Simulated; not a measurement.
# TlIO3, PBE: a self-consistent calculation at fixed positions

Program: an electronic-structure code (development build), plane waves with its own PAW datasets. The cell is a known structure type with other elements put in, at an estimated volume. It was generated, and needn't be a real material.

## Input

Lengths are in Å, energies in eV and positions fractional. Keys for the starting density, mixing and convergence are left out.

```yaml
crystal:
  lattice:
    - [4.269969, 0.0, 0.0]
    - [0.0, 4.269969, 0.0]
    - [0.0, 0.0, 4.269969]
  atoms:
    - { symbol: Tl, position: [0.0, 0.0, 0.0] }
    - { symbol: I, position: [0.5, 0.5, 0.5] }
    - { symbol: O, position: [0.5, 0.5, 0.0] }
    - { symbol: O, position: [0.0, 0.5, 0.5] }
    - { symbol: O, position: [0.5, 0.0, 0.5] }
kpoints:
  mp_grid: { grid: [4, 4, 4], shift: [0.5, 0.5, 0.5] }
magnetization:
  spin_polarized: false
scf:
  occupations: { method: gaussian, width: 0.0176 }
  lower_state_search: "off"
hamiltonian:
  pseudopotentials: { kind: paw }
  xc: pbe
basis:
  ecutwfc: 420
```

## Result

- Free energy: -20653.4129 eV per cell, -4130.6826 eV per atom (its zero depends on the PAW datasets)
- Energy extrapolated to zero smearing: -20653.4129 eV per cell
- Valence electrons: 48
- k-points at the start of the run: 4
- Spin: not polarised

Electrons near each atom are the smooth valence density's integral over a sphere (radii in Å: Tl 1.40, I 1.40, O 0.95). The spheres may overlap, only waves up to 11 Å⁻¹ are summed, and the values aren't ionic charges.

| Atom | Electrons |
|---|---|
| Tl 1 | 11.16 |
| I 2 | 15.02 |
| O 3 | 5.59 |
| O 4 | 5.59 |
| O 5 | 5.59 |

Long-wave Fourier components of the smooth valence density, as the integral over the cell of the density times exp(-iG·r), in electrons:

| h k l | d, Å | Re | Im |
|---|---|---|---|
| 0 0 1 | 4.270 | -8.34 | 0.00 |
| 0 1 0 | 4.270 | -8.34 | 0.00 |
| 1 0 0 | 4.270 | -8.34 | 0.00 |
| 0 1 1 | 3.019 | 12.3 | 0.00 |
| 0 1 -1 | 3.019 | 12.3 | 0.00 |
| 1 0 1 | 3.019 | 12.3 | 0.00 |
| 1 0 -1 | 3.019 | 12.3 | 0.00 |
| 1 1 0 | 3.019 | 12.3 | 0.00 |
| 1 -1 0 | 3.019 | 12.3 | 0.00 |
| 1 1 1 | 2.465 | 8.63 | 0.00 |
| 1 1 -1 | 2.465 | 8.63 | 0.00 |
| 1 -1 1 | 2.465 | 8.63 | 0.00 |
| 1 -1 -1 | 2.465 | 8.63 | 0.00 |
| 0 0 2 | 2.135 | 21.2 | 0.00 |

This state isn't known to be the ground state.
